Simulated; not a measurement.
# Mg2C3P, r2SCAN: a self-consistent calculation at fixed positions

Program: an electronic-structure code (development build), plane waves with its own PAW datasets. The cell is a crystal's, with a point defect. It was generated, and needn't be a real material.

## Input

Lengths are in Å, energies in eV and positions fractional. Keys for the starting density, mixing and convergence are left out.

```yaml
crystal:
  lattice:
    - [2.680688, 2.581924, -0.004988]
    - [2.683108, -2.584411, 0.02578]
    - [-1.383202, 0.032272, -5.471054]
  atoms:
    - { symbol: Mg, position: [0.812146, 0.789881, 0.184521] }
    - { symbol: Mg, position: [0.177108, 0.175627, 0.816061] }
    - { symbol: C, position: [0.288898, 0.281261, 0.239587] }
    - { symbol: C, position: [0.694256, 0.695849, 0.746053] }
    - { symbol: C, position: [0.513056, 0.489919, 0.502925] }
    - { symbol: P, position: [0.180544, 0.696479, 0.538567] }
kpoints:
  mp_grid: { grid: [5, 5, 4], shift: [0.5, 0.5, 0.5] }
magnetization:
  spin_polarized: false
scf:
  occupations: { method: fermi_dirac, width: 0.0368 }
  lower_state_search: "off"
hamiltonian:
  pseudopotentials: { kind: paw }
  xc: r2scan
total_charge: -1
basis:
  ecutwfc: 500
```

## Result

- Free energy: -5348.4608 eV per cell, -891.4101 eV per atom (its zero depends on the PAW datasets)
- Energy extrapolated to zero smearing: -5348.4583 eV per cell
- Valence electrons: 38
- k-points at the start of the run: 50
- Spin: not polarised

Electrons near each atom are the smooth valence density's integral over a sphere (radii in Å: Mg 1.40, C 1.06, P 1.39). The spheres may overlap, only waves up to 11 Å⁻¹ are summed, and the values aren't ionic charges.

| Atom | Electrons |
|---|---|
| Mg 1 | 9.16 |
| Mg 2 | 9.37 |
| C 3 | 3.72 |
| C 4 | 3.94 |
| C 5 | 4.72 |
| P 6 | 6.34 |

Long-wave Fourier components of the smooth valence density, as its integral over the cell times exp(-iG·r), in electrons:

| h k l | d, Å | Re | Im |
|---|---|---|---|
| 0 0 1 | 5.465 | 0.18 | 0.92 |
| 1 0 0 | 3.667 | 3.05 | -2.08 |
| 0 1 0 | 3.659 | 0.33 | 2.76 |
| 0 1 -1 | 3.337 | -1.73 | -2.76 |
| 1 0 -1 | 3.312 | -3.75 | 1.31 |
| 1 0 1 | 2.833 | 11.3 | 1.40 |
| 0 1 1 | 2.812 | 11.6 | -0.52 |
| 0 0 2 | 2.733 | -10.0 | -1.12 |
| 1 1 -1 | 2.611 | -17.2 | -3.02 |
| 1 1 0 | 2.598 | -9.66 | -0.94 |
| 1 -1 0 | 2.583 | 17.7 | -1.59 |
| 0 1 -2 | 2.412 | -13.1 | -0.82 |
| 1 0 -2 | 2.391 | -11.9 | -1.16 |
| 1 -1 1 | 2.346 | 3.38 | -0.19 |

This state isn't known to be the ground state.
